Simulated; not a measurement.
# FeGeAg2S4, PBEsol: a self-consistent calculation at fixed positions

Program: an electronic-structure code (development build), plane waves with its own PAW datasets. The cell is a known structure type with other elements put in, then strained and with its atoms displaced. It was generated, and needn't be a real material.

## Input

Lengths are in Å, energies in eV and positions fractional. Keys for the starting density, mixing and convergence are left out.

```yaml
crystal:
  lattice:
    - [0.029033, 5.560948, 0.014343]
    - [5.647522, 0.029033, 0.045657]
    - [2.794689, 2.781297, -5.348399]
  atoms:
    - { symbol: Fe, position: [0.987262, 0.986218, 0.949154] }
    - { symbol: Ge, position: [0.533661, 0.513923, 0.989105] }
    - { symbol: Ag, position: [0.233669, 0.755047, 0.531474] }
    - { symbol: Ag, position: [0.799073, 0.228808, 0.473569] }
    - { symbol: S, position: [0.393397, 0.391938, 0.70273] }
    - { symbol: S, position: [0.654678, 0.152423, 0.241114] }
    - { symbol: S, position: [0.889055, 0.892435, 0.719869] }
    - { symbol: S, position: [0.143703, 0.659313, 0.241815] }
kpoints:
  mp_grid: { grid: [4, 4, 4], shift: [0.5, 0.0, 0.5] }
magnetization:
  spin_polarized: false
scf:
  occupations: { method: cold, width: 0.1075 }
  lower_state_search: "off"
hamiltonian:
  pseudopotentials: { kind: paw }
  xc: pbesol
total_charge: 1
basis:
  ecutwfc: 420
```

## Result

- Free energy: -27292.4326 eV per cell, -3411.5541 eV per atom (its zero depends on the PAW datasets)
- Energy extrapolated to zero smearing: -27292.4322 eV per cell
- Valence electrons: 91
- k-points at the start of the run: 32
- Spin: not polarised

Electrons near each atom are the smooth valence density's integral over a sphere (radii in Å: Fe 1.40, Ge 1.40, Ag 1.40, S 1.32). The spheres may overlap, only waves up to 11 Å⁻¹ are summed, and the values aren't ionic charges.

| Atom | Electrons |
|---|---|
| Fe 1 | 15.40 |
| Ge 2 | 12.68 |
| Ag 3 | 18.38 |
| Ag 4 | 18.41 |
| S 5 | 5.19 |
| S 6 | 5.35 |
| S 7 | 5.88 |
| S 8 | 5.17 |

Long-wave Fourier components of the smooth valence density, as its integral over the cell times exp(-iG·r), in electrons:

| h k l | d, Å | Re | Im |
|---|---|---|---|
| 0 0 1 | 5.378 | -8.60 | 5.51 |
| 0 1 0 | 5.033 | 4.89 | 2.43 |
| 0 1 1 | 4.967 | -6.97 | 5.60 |
| 1 0 0 | 4.950 | 8.97 | 3.11 |
| 1 0 1 | 4.929 | 0.80 | 7.18 |
| 1 1 1 | 3.983 | -7.77 | 3.21 |
| 1 -1 0 | 3.942 | -4.29 | 2.62 |
| 1 1 0 | 3.224 | 50.3 | 8.71 |
| 1 -1 1 | 3.191 | 44.7 | 9.81 |
| 1 1 2 | 3.178 | 43.3 | -6.10 |
| 1 -1 -1 | 3.168 | 42.3 | -19.8 |
| 0 1 -1 | 3.049 | 4.40 | -0.78 |
| 1 0 -1 | 3.020 | -7.42 | 1.04 |
| 1 0 2 | 3.006 | -5.51 | 8.83 |

This state isn't known to be the ground state.
